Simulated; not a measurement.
# Si2Au2Yb2, PBE: a self-consistent calculation at fixed positions

Program: an electronic-structure code (development build), plane waves with its own PAW datasets. The cell is strained, with displaced atoms. It was generated, and needn't be a real material.

## Input

Lengths are in Å, energies in eV and positions fractional. Keys for the starting density, mixing and convergence are left out.

```yaml
crystal:
  lattice:
    - [-2.326766, 3.622653, 4.150663]
    - [4.402078, -0.098807, -0.054374]
    - [2.168949, 3.367127, -4.005307]
  atoms:
    - { symbol: Si, position: [0.648203, 0.329751, 0.983451] }
    - { symbol: Si, position: [0.023277, 0.348079, 0.338212] }
    - { symbol: Au, position: [0.241234, 0.017882, 0.206157] }
    - { symbol: Au, position: [0.780342, 0.0109, 0.769871] }
    - { symbol: Yb, position: [0.647936, 0.629325, 0.369976] }
    - { symbol: Yb, position: [0.205206, 0.709862, 0.783463] }
kpoints:
  mp_grid: { grid: [4, 5, 4], shift: [0.5, 0.5, 0.5] }
magnetization:
  spin_polarized: false
scf:
  occupations: { method: fermi_dirac }
  lower_state_search: "off"
hamiltonian:
  pseudopotentials: { kind: paw }
  xc: pbe
basis:
  ecutwfc: 420
```

## Result

- Free energy: -55164.5040 eV per cell, -9194.0840 eV per atom (its zero depends on the PAW datasets)
- Energy extrapolated to zero smearing: -55164.4045 eV per cell
- Valence electrons: 94
- k-points at the start of the run: 40
- Spin: not polarised

Electrons near each atom are the smooth valence density's integral over a sphere (radii in Å: Si 1.40, Au 1.40, Yb 1.40). The spheres may overlap, only waves up to 11 Å⁻¹ are summed, and the values aren't ionic charges.

| Atom | Electrons |
|---|---|
| Si 1 | 3.33 |
| Si 2 | 3.28 |
| Au 3 | 17.93 |
| Au 4 | 17.93 |
| Yb 5 | 22.08 |
| Yb 6 | 22.03 |

Long-wave Fourier components of the smooth valence density, as its integral over the cell times exp(-iG·r), in electrons:

| h k l | d, Å | Re | Im |
|---|---|---|---|
| 1 0 0 | 5.392 | -1.66 | -1.75 |
| 0 0 1 | 5.186 | -2.25 | 3.61 |
| 1 0 -1 | 4.048 | 6.55 | -28.3 |
| 1 -1 -1 | 3.901 | 10.7 | 28.5 |
| 0 1 0 | 3.828 | 8.50 | 25.9 |
| 1 -1 0 | 3.798 | 2.28 | -2.65 |
| 0 1 1 | 3.649 | 3.47 | -0.76 |
| 1 0 1 | 3.490 | 8.42 | -0.97 |
| 2 -1 -1 | 2.828 | 11.0 | -8.05 |
| 0 1 -1 | 2.715 | 17.8 | -9.96 |
| 1 1 0 | 2.713 | 13.0 | -8.14 |
| 1 -1 -2 | 2.708 | 16.7 | -9.73 |
| 2 0 0 | 2.696 | -37.1 | -21.1 |
| 2 -1 0 | 2.680 | -32.0 | 29.6 |

This state isn't known to be the ground state.
